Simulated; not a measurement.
# O6Rb2Na4B2, a composed functional: a self-consistent calculation at fixed positions

Program: an electronic-structure code (development build), plane waves with its own PAW datasets. The cell is strained, with displaced atoms. It was generated, and needn't be a real material.

## Input

Lengths are in Å, energies in eV and positions fractional. Keys for the starting density, mixing and convergence are left out.

```yaml
crystal:
  lattice:
    - [6.031744, -0.014361, 0.006053]
    - [-0.0133, 5.541866, -0.093653]
    - [0.005476, -0.091493, 5.533515]
  atoms:
    - { symbol: O, position: [0.249039, 0.954333, 0.656005] }
    - { symbol: O, position: [0.251392, 0.51423, 0.65596] }
    - { symbol: O, position: [0.750176, 0.063516, 0.355005] }
    - { symbol: O, position: [0.756572, 0.458121, 0.336449] }
    - { symbol: Rb, position: [0.744684, 0.751152, 0.894282] }
    - { symbol: Rb, position: [0.263427, 0.25494, 0.108733] }
    - { symbol: O, position: [0.259285, 0.753012, 0.034869] }
    - { symbol: O, position: [0.763023, 0.250337, 0.9818] }
    - { symbol: Na, position: [0.489074, 0.755183, 0.352813] }
    - { symbol: Na, position: [0.003749, 0.737044, 0.361098] }
    - { symbol: Na, position: [0.986168, 0.238435, 0.637843] }
    - { symbol: Na, position: [0.515565, 0.23438, 0.631799] }
    - { symbol: B, position: [0.250821, 0.743718, 0.773266] }
    - { symbol: B, position: [0.747345, 0.251223, 0.204754] }
kpoints:
  mp_grid: { grid: [3, 3, 3], shift: [0.5, 0.0, 0.0] }
magnetization:
  spin_polarized: false
scf:
  occupations: { method: fermi_dirac }
  lower_state_search: "off"
hamiltonian:
  pseudopotentials: { kind: paw }
  xc: { exchange: { pbe: 0.55, rpbe: 0.45 }, correlation: vwn5 }
basis:
  ecutwfc: 420
```

## Result

- Free energy: -16413.1089 eV per cell, -1172.3649 eV per atom (its zero depends on the PAW datasets)
- Energy extrapolated to zero smearing: -16413.1089 eV per cell
- Valence electrons: 96
- k-points at the start of the run: 14
- Spin: not polarised

Electrons near each atom are the smooth valence density's integral over a sphere (radii in Å: O 0.95, Rb 1.40, Na 1.40, B 1.15). The spheres may overlap, only waves up to 11 Å⁻¹ are summed, and the values aren't ionic charges.

| Atom | Electrons |
|---|---|
| O 1 | 5.92 |
| O 2 | 5.87 |
| O 3 | 5.95 |
| O 4 | 5.96 |
| Rb 5 | 7.53 |
| Rb 6 | 7.53 |
| O 7 | 5.84 |
| O 8 | 6.04 |
| Na 9 | 8.49 |
| Na 10 | 8.50 |
| Na 11 | 8.54 |
| Na 12 | 8.53 |
| B 13 | 5.11 |
| B 14 | 6.41 |

Long-wave Fourier components of the smooth valence density, as its integral over the cell times exp(-iG·r), in electrons:

| h k l | d, Å | Re | Im |
|---|---|---|---|
| 1 0 0 | 6.032 | -0.49 | 0.77 |
| 0 1 0 | 5.540 | 0.31 | -1.56 |
| 0 0 1 | 5.531 | -10.4 | -1.16 |
| 1 -1 0 | 4.090 | -11.5 | 0.78 |
| 1 0 1 | 4.080 | 10.1 | 0.32 |
| 1 0 -1 | 4.073 | -11.3 | -0.77 |
| 1 1 0 | 4.070 | 9.16 | -0.30 |
| 0 1 -1 | 3.981 | -10.6 | -0.42 |
| 0 1 1 | 3.850 | 9.05 | 2.81 |
| 1 -1 1 | 3.330 | 0.91 | 2.24 |
| 1 1 -1 | 3.315 | -0.07 | -1.05 |
| 1 -1 -1 | 3.248 | 2.81 | -1.27 |
| 1 1 1 | 3.243 | -0.88 | -1.69 |
| 2 0 0 | 3.016 | -12.3 | 2.59 |

This state isn't known to be the ground state.
